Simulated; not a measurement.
# TiS2Li, PBE +U: a self-consistent calculation at fixed positions

Program: an electronic-structure code (development build), plane waves with its own PAW datasets. The cell is strained, with displaced atoms. It was generated, and needn't be a real material.

## Input

Lengths are in Å, energies in eV and positions fractional. Keys for the starting density, mixing and convergence are left out.

```yaml
crystal:
  lattice:
    - [3.394491, -0.023757, 0.025569]
    - [-1.71782, 2.910011, 0.0183]
    - [0.042758, 0.060023, 5.467007]
  atoms:
    - { symbol: Ti, position: [0.04945, 0.028017, 0.033093], spin: -0.66 }
    - { symbol: S, position: [0.298292, 0.636312, 0.260258] }
    - { symbol: S, position: [0.662256, 0.359107, 0.742344] }
    - { symbol: Li, position: [0.057368, 0.076839, 0.480929] }
kpoints:
  mp_grid: { grid: [6, 6, 4], shift: [0.0, 0.0, 0.5] }
magnetization:
  spin_polarized: true
scf:
  occupations: { method: methfessel_paxton, width: 0.0219 }
  lower_state_search: "off"
hamiltonian:
  pseudopotentials: { kind: paw }
  xc: pbe
  hubbard:
    projectors: all-electron-ortho-atomic
    sites: [{ species: Ti, l: d, u_eff: 1.81 }]
    double_counting: amf
basis:
  ecutwfc: 420
```

## Result

- Free energy: -4512.7841 eV per cell, -1128.1960 eV per atom (its zero depends on the PAW datasets)
- Valence electrons: 27
- Spin: collinear
- Total spin moment of the cell: about -0.6 μB

Electrons near each atom are the smooth valence density's integral over a sphere (radii in Å: Ti 1.40, S 1.32, Li 1.40). The spheres may overlap, only waves up to 11 Å⁻¹ are summed, and the values aren't ionic charges. The spin moments are the program's own, from other spheres that don't overlap.

| Atom | Electrons | Spin moment, μB |
|---|---|---|
| Ti 1 | 11.42 | -0.38 |
| S 2 | 5.78 | -0.01 |
| S 3 | 5.48 | 0.00 |
| Li 4 | 3.78 | -0.01 |

Eigenvalues of the Hubbard occupation matrices (spin up; spin down):

- Ti 1 3d: 0.16 0.20 0.21 0.30 0.32; 0.29 0.30 0.34 0.38 0.47

Long-wave Fourier components of the smooth valence density, as its integral over the cell times exp(-iG·r), in electrons:

| h k l | d, Å | Re | Im |
|---|---|---|---|
| 0 0 1 | 5.466 | 6.82 | -2.33 |
| 1 -1 0 | 2.947 | 6.82 | -0.97 |
| 1 0 0 | 2.910 | 6.47 | -3.17 |
| 0 1 0 | 2.897 | 5.40 | -2.18 |
| 0 0 2 | 2.733 | 3.38 | -2.22 |
| 1 -1 1 | 2.597 | 8.07 | -2.24 |
| 1 0 1 | 2.595 | 0.37 | -3.25 |
| 1 -1 -1 | 2.591 | 1.19 | 0.05 |
| 0 1 1 | 2.583 | 7.45 | -1.74 |
| 1 0 -1 | 2.543 | 8.27 | 0.65 |
| 0 1 -1 | 2.537 | 2.16 | 1.09 |
| 1 0 2 | 2.017 | 5.91 | -3.29 |
| 0 1 2 | 2.010 | 6.42 | -3.08 |
| 1 -1 2 | 2.006 | 6.07 | -1.96 |

This state isn't known to be the ground state.
